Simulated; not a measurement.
# K2La2Ti2O8, PBE: a self-consistent calculation at fixed positions

Program: an electronic-structure code (development build), plane waves with its own PAW datasets. The cell is strained, with displaced atoms. It was generated, and needn't be a real material.

## Input

Lengths are in Å, energies in eV and positions fractional. Keys for the starting density, mixing and convergence are left out.

```yaml
crystal:
  lattice:
    - [3.883714, 0.020561, 0.022132]
    - [0.020561, 3.841767, 0.056018]
    - [0.077601, 0.196413, 13.901225]
  atoms:
    - { symbol: K, position: [0.231476, 0.187042, 0.599432] }
    - { symbol: K, position: [0.74177, 0.782186, 0.410237] }
    - { symbol: La, position: [0.269624, 0.260717, 0.887756] }
    - { symbol: La, position: [0.757206, 0.7343, 0.109065] }
    - { symbol: Ti, position: [0.77757, 0.743907, 0.747147] }
    - { symbol: Ti, position: [0.302086, 0.276767, 0.250911] }
    - { symbol: O, position: [0.76682, 0.231699, 0.773133] }
    - { symbol: O, position: [0.262956, 0.773731, 0.768097] }
    - { symbol: O, position: [0.311736, 0.754208, 0.235853] }
    - { symbol: O, position: [0.781655, 0.220023, 0.222964] }
    - { symbol: O, position: [0.266719, 0.238753, 0.383237] }
    - { symbol: O, position: [0.757899, 0.765345, 0.608366] }
    - { symbol: O, position: [0.256843, 0.269115, 0.068154] }
    - { symbol: O, position: [0.785699, 0.779902, 0.935025] }
kpoints:
  mp_grid: { grid: [5, 5, 2], shift: [0.0, 0.0, 0.5] }
magnetization:
  spin_polarized: false
scf:
  occupations: { method: fermi_dirac }
  lower_state_search: "off"
hamiltonian:
  pseudopotentials: { kind: paw }
  xc: pbe
basis:
  ecutwfc: 420
```

## Result

- Free energy: -25135.1232 eV per cell, -1795.3659 eV per atom (its zero depends on the PAW datasets)
- Energy extrapolated to zero smearing: -25135.1230 eV per cell
- Valence electrons: 112
- k-points at the start of the run: 25
- Spin: not polarised

Electrons near each atom are the smooth valence density's integral over a sphere (radii in Å: K 1.40, La 1.40, Ti 1.40, O 0.95). The spheres may overlap, only waves up to 11 Å⁻¹ are summed, and the values aren't ionic charges.

| Atom | Electrons |
|---|---|
| K 1 | 7.92 |
| K 2 | 7.89 |
| La 3 | 8.18 |
| La 4 | 8.21 |
| Ti 5 | 11.80 |
| Ti 6 | 12.06 |
| O 7 | 5.76 |
| O 8 | 5.75 |
| O 9 | 5.76 |
| O 10 | 5.75 |
| O 11 | 5.62 |
| O 12 | 5.59 |
| O 13 | 5.58 |
| O 14 | 5.58 |

Long-wave Fourier components of the smooth valence density, as its integral over the cell times exp(-iG·r), in electrons:

| h k l | d, Å | Re | Im |
|---|---|---|---|
| 0 0 1 | 13.896 | 6.16 | 0.20 |
| 0 0 2 | 6.948 | -24.8 | -0.60 |
| 0 0 3 | 4.632 | -2.16 | -0.16 |
| 1 0 0 | 3.883 | -1.48 | 0.56 |
| 0 1 0 | 3.840 | 4.54 | 0.43 |
| 1 0 1 | 3.751 | -12.3 | 6.33 |
| 1 0 -1 | 3.729 | 13.2 | -6.10 |
| 0 1 1 | 3.729 | -17.2 | 1.62 |
| 0 1 -1 | 3.675 | 10.1 | -4.08 |
| 0 0 4 | 3.474 | 4.67 | 0.01 |
| 1 0 2 | 3.406 | 5.20 | -0.33 |
| 0 1 2 | 3.403 | 2.87 | 1.21 |
| 1 0 -2 | 3.374 | 0.11 | 2.61 |
| 0 1 -2 | 3.321 | -1.15 | 0.95 |

This state isn't known to be the ground state.
